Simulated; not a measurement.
# MnF3K, r2SCAN: a self-consistent calculation at fixed positions

Program: an electronic-structure code (development build), plane waves with its own PAW datasets. The cell matches entry 2102560 of the Crystallography Open Database, at 1.026 times its volume per atom.

## Input

Lengths are in Å, energies in eV and positions fractional. Keys for the starting density, mixing and convergence are left out.

```yaml
crystal:
  lattice:
    - [4.221665, 0.0, 0.0]
    - [0.0, 4.221665, 0.0]
    - [0.0, 0.0, 4.221665]
  atoms:
    - { symbol: Mn, position: [0.5, 0.5, 0.5] }
    - { symbol: F, position: [0.0, 0.5, 0.5] }
    - { symbol: F, position: [0.5, 0.0, 0.5] }
    - { symbol: F, position: [0.5, 0.5, 0.0] }
    - { symbol: K, position: [0.0, 0.0, 0.0] }
kpoints:
  mp_grid: { grid: [4, 4, 4], shift: [0.0, 0.0, 0.0] }
magnetization:
  spin_polarized: false
scf:
  occupations: { method: fermi_dirac, width: 0.0835 }
  lower_state_search: "off"
hamiltonian:
  pseudopotentials: { kind: paw }
  xc: r2scan
basis:
  ecutwfc: 500
```

## Result

- Free energy: -7878.1964 eV per cell, -1575.6393 eV per atom (its zero depends on the PAW datasets)
- Energy extrapolated to zero smearing: -7878.1201 eV per cell
- Valence electrons: 45
- k-points at the start of the run: 10
- Spin: not polarised

Electrons near each atom are the smooth valence density's integral over a sphere (radii in Å: Mn 1.40, F 0.96, K 1.40). The spheres may overlap, only waves up to 11 Å⁻¹ are summed, and the values aren't ionic charges.

| Atom | Electrons |
|---|---|
| Mn 1 | 14.21 |
| F 2 | 6.71 |
| F 3 | 6.71 |
| F 4 | 6.71 |
| K 5 | 7.80 |

Long-wave Fourier components of the smooth valence density, as its integral over the cell times exp(-iG·r), in electrons:

| h k l | d, Å | Re | Im |
|---|---|---|---|
| 0 0 1 | 4.222 | -11.9 | 0.00 |
| 0 1 0 | 4.222 | -11.9 | 0.00 |
| 1 0 0 | 4.222 | -11.9 | 0.00 |
| 0 1 1 | 2.985 | 9.80 | 0.00 |
| 0 1 -1 | 2.985 | 9.80 | 0.00 |
| 1 0 1 | 2.985 | 9.80 | 0.00 |
| 1 0 -1 | 2.985 | 9.80 | 0.00 |
| 1 1 0 | 2.985 | 9.80 | 0.00 |
| 1 -1 0 | 2.985 | 9.80 | 0.00 |
| 1 1 1 | 2.437 | 9.42 | 0.00 |
| 1 1 -1 | 2.437 | 9.42 | 0.00 |
| 1 -1 1 | 2.437 | 9.42 | 0.00 |
| 1 -1 -1 | 2.437 | 9.42 | 0.00 |
| 0 0 2 | 2.111 | 23.9 | 0.00 |

This state isn't known to be the ground state.
